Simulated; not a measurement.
# CdCo3B2, a composed functional: a self-consistent calculation at fixed positions

Program: an electronic-structure code (development build), plane waves with its own PAW datasets. The cell is a known structure type with other elements put in, then strained and with its atoms displaced. It was generated, and needn't be a real material.

## Input

Lengths are in Å, energies in eV and positions fractional. Keys for the starting density, mixing and convergence are left out.

```yaml
crystal:
  lattice:
    - [5.173902, 0.02591, 0.004018]
    - [-2.564513, 4.453881, -0.142771]
    - [0.002446, -0.098973, 3.078709]
  atoms:
    - { symbol: Cd, position: [0.012685, 0.035382, 0.02909] }
    - { symbol: Co, position: [0.50456, 0.041435, 0.468024] }
    - { symbol: Co, position: [0.460606, 0.496028, 0.463513] }
    - { symbol: Co, position: [0.990532, 0.461189, 0.44638] }
    - { symbol: B, position: [0.330728, 0.707516, 0.061957] }
    - { symbol: B, position: [0.650608, 0.348579, 0.026638] }
kpoints:
  mp_grid: { grid: [2, 2, 4], shift: [0, 0, 0] }
magnetization:
  spin_polarized: false
scf:
  occupations: { method: methfessel_paxton, width: 0.0327 }
hamiltonian:
  pseudopotentials: { kind: paw }
  xc:
    exchange: hjs_pbesol
    correlation: pbesol
    exx: { coeff: 0.238, omega: 0.237 }
basis:
  ecutwfc: 420
```

## Result

The hybrid ran on the mesh above. Its free energy and density were then corrected to a 4×4×6 mesh, by adding the change that a PBEsol run showed between the two meshes.

- Free energy: -23810.1629 eV per cell, -3968.3605 eV per atom (its zero depends on the PAW datasets)
- Valence electrons: 77
- k-points at the start of the run: 12
- Spin: not polarised

Electrons near each atom are the smooth valence density's integral over a sphere (radii in Å: Cd 1.40, Co 1.39, B 1.15). The spheres may overlap, only waves up to 11 Å⁻¹ are summed, and the values aren't ionic charges.

| Atom | Electrons |
|---|---|
| Cd 1 | 18.76 |
| Co 2 | 17.27 |
| Co 3 | 17.11 |
| Co 4 | 17.10 |
| B 5 | 2.88 |
| B 6 | 2.87 |

Long-wave Fourier components of the smooth valence density, as its integral over the cell times exp(-iG·r), in electrons:

| h k l | d, Å | Re | Im |
|---|---|---|---|
| 1 0 0 | 4.495 | -0.14 | -3.75 |
| 0 1 0 | 4.460 | -0.48 | -11.1 |
| 1 -1 0 | 4.456 | -0.35 | 4.38 |
| 0 0 1 | 3.074 | -21.0 | -13.2 |
| 0 1 -1 | 2.610 | 23.7 | 1.07 |
| 1 1 0 | 2.589 | 2.34 | -0.85 |
| 2 -1 0 | 2.587 | 3.40 | -0.14 |
| 1 0 -1 | 2.574 | 22.9 | 1.66 |
| 1 -1 1 | 2.571 | 22.6 | 1.18 |
| 1 -2 0 | 2.567 | 1.88 | -7.49 |
| 1 0 1 | 2.502 | 21.0 | 0.07 |
| 1 -1 -1 | 2.492 | 19.8 | -2.12 |
| 0 1 1 | 2.459 | 19.1 | 5.43 |
| 2 0 0 | 2.248 | 40.0 | 3.87 |

This state isn't known to be the ground state.
